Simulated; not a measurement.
# Ge2Au2La2, BLYP: a self-consistent calculation at fixed positions

Program: an electronic-structure code (development build), plane waves with its own PAW datasets. The cell is a known structure type with other elements put in, at an estimated volume, with no exact symmetry. It was generated, and needn't be a real material.

## Input

Lengths are in Å, energies in eV and positions fractional. Keys for the starting density, mixing and convergence are left out.

```yaml
crystal:
  lattice:
    - [2.24647073, 3.89580254, -0.05547756]
    - [-2.19688549, 3.86717406, -0.00283097]
    - [-0.09119887, -0.05831548, 7.65700424]
  atoms:
    - { symbol: Ge, position: [0.289381, 0.320851, 0.46291] }
    - { symbol: Ge, position: [0.721499, 0.598529, 0.981598] }
    - { symbol: Au, position: [0.343314, 0.325098, 0.01837] }
    - { symbol: Au, position: [0.734013, 0.629539, 0.509303] }
    - { symbol: La, position: [0.977923, 0.021266, 0.261559] }
    - { symbol: La, position: [0.044868, 0.003182, 0.744208] }
kpoints:
  mp_grid: { grid: [5, 5, 3], shift: [0.5, 0.0, 0.0] }
magnetization:
  spin_polarized: false
scf:
  occupations: { method: methfessel_paxton, width: 0.0138 }
  lower_state_search: "off"
hamiltonian:
  pseudopotentials: { kind: paw }
  xc: blyp
basis:
  ecutwfc: 420
```

## Result

- Free energy: -47503.2274 eV per cell, -7917.2046 eV per atom (its zero depends on the PAW datasets)
- Energy extrapolated to zero smearing: -47503.2274 eV per cell
- Valence electrons: 88
- k-points at the start of the run: 38
- Spin: not polarised

Electrons near each atom are the smooth valence density's integral over a sphere (radii in Å: Ge 1.40, Au 1.40, La 1.40). The spheres may overlap, only waves up to 11 Å⁻¹ are summed, and the values aren't ionic charges.

| Atom | Electrons |
|---|---|
| Ge 1 | 13.53 |
| Ge 2 | 13.25 |
| Au 3 | 18.07 |
| Au 4 | 18.20 |
| La 5 | 8.35 |
| La 6 | 8.28 |

Long-wave Fourier components of the smooth valence density, as the integral over the cell of the density times exp(-iG·r), in electrons:

| h k l | d, Å | Re | Im |
|---|---|---|---|
| 0 0 1 | 7.655 | -0.80 | -2.51 |
| 1 1 0 | 3.881 | -18.1 | -3.04 |
| 1 0 0 | 3.877 | -2.68 | 1.64 |
| 0 1 0 | 3.835 | -18.4 | -6.78 |
| 0 0 2 | 3.827 | 36.6 | 3.10 |
| 1 0 -1 | 3.498 | -2.29 | -4.72 |
| 1 1 -1 | 3.482 | -1.10 | 3.98 |
| 0 1 1 | 3.447 | -6.98 | -5.51 |
| 1 1 1 | 3.441 | 11.1 | 6.66 |
| 1 0 1 | 3.420 | -9.31 | -2.62 |
| 0 1 -1 | 3.411 | 3.82 | -5.88 |
| 1 0 -2 | 2.763 | -18.2 | 2.91 |
| 1 1 -2 | 2.746 | -29.3 | 1.02 |
| 0 1 2 | 2.727 | -28.1 | -4.61 |

This state isn't known to be the ground state.
